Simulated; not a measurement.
# B2O6Li2Cd2, r2SCAN: a self-consistent calculation at fixed positions

Program: an electronic-structure code (development build), plane waves with its own PAW datasets. The cell is strained, with displaced atoms. It was generated, and needn't be a real material.

## Input

Lengths are in Å, energies in eV and positions fractional. Keys for the starting density, mixing and convergence are left out.

```yaml
crystal:
  lattice:
    - [2.02114, 3.971151, 2.570438]
    - [6.054622, 0.065413, 0.024443]
    - [-0.052297, 0.20686, -5.248294]
  atoms:
    - { symbol: B, position: [0.20229, 0.740597, 0.914315] }
    - { symbol: B, position: [0.787858, 0.268875, 0.053208] }
    - { symbol: O, position: [0.37562, 0.826159, 0.865725] }
    - { symbol: O, position: [0.631952, 0.178156, 0.140414] }
    - { symbol: O, position: [0.272109, 0.696083, 0.217848] }
    - { symbol: O, position: [0.715288, 0.304923, 0.768043] }
    - { symbol: Li, position: [0.420023, 0.33776, 0.360474] }
    - { symbol: Li, position: [0.550975, 0.672316, 0.62294] }
    - { symbol: Cd, position: [0.158046, 0.22608, 0.728599] }
    - { symbol: Cd, position: [0.838024, 0.768914, 0.250838] }
    - { symbol: O, position: [0.046972, 0.317552, 0.274448] }
    - { symbol: O, position: [0.955676, 0.683433, 0.718024] }
kpoints:
  mp_grid: { grid: [5, 4, 4], shift: [0.0, 0.0, 0.5] }
magnetization:
  spin_polarized: false
scf:
  occupations: { method: methfessel_paxton, width: 0.0133 }
  lower_state_search: "off"
hamiltonian:
  pseudopotentials: { kind: paw }
  xc: r2scan
basis:
  ecutwfc: 500
```

## Result

- Free energy: -20680.8830 eV per cell, -1723.4069 eV per atom (its zero depends on the PAW datasets)
- Energy extrapolated to zero smearing: -20680.8830 eV per cell
- Valence electrons: 88
- k-points at the start of the run: 40
- Spin: not polarised

Electrons near each atom are the smooth valence density's integral over a sphere (radii in Å: B 1.15, O 0.95, Li 1.40, Cd 1.40). The spheres may overlap, only waves up to 11 Å⁻¹ are summed, and the values aren't ionic charges.

| Atom | Electrons |
|---|---|
| B 1 | 5.31 |
| B 2 | 5.24 |
| O 3 | 6.00 |
| O 4 | 5.92 |
| O 5 | 5.85 |
| O 6 | 5.92 |
| Li 7 | 4.06 |
| Li 8 | 3.82 |
| Cd 9 | 18.72 |
| Cd 10 | 18.77 |
| O 11 | 5.85 |
| O 12 | 5.88 |

Long-wave Fourier components of the smooth valence density, as its integral over the cell times exp(-iG·r), in electrons:

| h k l | d, Å | Re | Im |
|---|---|---|---|
| 0 1 0 | 5.406 | -1.53 | 0.11 |
| 0 0 1 | 4.516 | 4.76 | -0.15 |
| 1 1 0 | 4.299 | -13.6 | -0.29 |
| 1 0 -1 | 4.295 | -24.1 | 1.63 |
| 1 0 0 | 4.047 | 14.7 | -0.12 |
| 1 1 -1 | 3.915 | -14.8 | 0.13 |
| 0 1 1 | 3.914 | 23.9 | 2.62 |
| 0 1 -1 | 3.143 | -14.1 | 1.16 |
| 1 -1 -1 | 2.993 | -11.2 | -0.34 |
| 1 2 0 | 2.941 | -16.8 | -1.30 |
| 1 -1 0 | 2.707 | 7.09 | -0.08 |
| 0 2 0 | 2.703 | -45.2 | -0.30 |
| 1 1 1 | 2.663 | 25.8 | 1.71 |
| 1 2 -1 | 2.629 | 7.36 | -0.15 |

This state isn't known to be the ground state.
